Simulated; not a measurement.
# Bi2Ag2Eu2, r2SCAN: a self-consistent calculation at fixed positions

Program: an electronic-structure code (development build), plane waves with its own PAW datasets. The cell is strained, with displaced atoms. It was generated, and needn't be a real material.

## Input

Lengths are in Å, energies in eV and positions fractional. Keys for the starting density, mixing and convergence are left out.

```yaml
crystal:
  lattice:
    - [4.894367, 0.058217, -0.049861]
    - [-2.396766, 4.262408, -0.056036]
    - [-0.08321, -0.156023, 8.237345]
  atoms:
    - { symbol: Bi, position: [0.336853, 0.68514, 0.248008] }
    - { symbol: Bi, position: [0.649257, 0.312662, 0.741109] }
    - { symbol: Ag, position: [0.335744, 0.659915, 0.741856] }
    - { symbol: Ag, position: [0.606576, 0.310472, 0.262166] }
    - { symbol: Eu, position: [0.97855, 0.968196, 0.985162] }
    - { symbol: Eu, position: [0.989036, 0.000592, 0.494222] }
kpoints:
  mp_grid: { grid: [4, 4, 3], shift: [0.5, 0.5, 0.5] }
magnetization:
  spin_polarized: false
scf:
  occupations: { method: fermi_dirac }
  lower_state_search: standard
hamiltonian:
  pseudopotentials: { kind: paw }
  xc: r2scan
basis:
  ecutwfc: 500
```

## Result

- Free energy: -57578.9408 eV per cell, -9596.4901 eV per atom (its zero depends on the PAW datasets)
- Energy extrapolated to zero smearing: -57578.7790 eV per cell
- Valence electrons: 102
- k-points at the start of the run: 24
- Spin: not polarised

Electrons near each atom are the smooth valence density's integral over a sphere (radii in Å: Bi 1.40, Ag 1.40, Eu 1.40). The spheres may overlap, only waves up to 11 Å⁻¹ are summed, and the values aren't ionic charges.

| Atom | Electrons |
|---|---|
| Bi 1 | 13.01 |
| Bi 2 | 13.00 |
| Ag 3 | 18.11 |
| Ag 4 | 18.12 |
| Eu 5 | 14.68 |
| Eu 6 | 14.69 |

Long-wave Fourier components of the smooth valence density, as its integral over the cell times exp(-iG·r), in electrons:

| h k l | d, Å | Re | Im |
|---|---|---|---|
| 0 0 1 | 8.232 | -2.94 | 0.88 |
| 1 0 0 | 4.293 | -7.38 | -1.67 |
| 0 1 0 | 4.288 | 2.08 | 1.06 |
| 1 -1 0 | 4.208 | 1.45 | -1.34 |
| 0 0 2 | 4.116 | -26.9 | 2.47 |
| 1 0 -1 | 3.864 | -3.55 | -3.76 |
| 0 1 -1 | 3.863 | 8.48 | 5.06 |
| 1 0 1 | 3.751 | 6.42 | 4.00 |
| 1 -1 1 | 3.749 | -9.50 | -1.72 |
| 0 1 1 | 3.746 | -7.17 | 1.69 |
| 1 -1 -1 | 3.745 | 11.1 | 0.52 |
| 0 1 -2 | 3.027 | 34.8 | -0.02 |
| 1 0 -2 | 3.026 | 46.4 | 3.17 |
| 1 -1 2 | 2.945 | 38.7 | 4.13 |

This state isn't known to be the ground state.
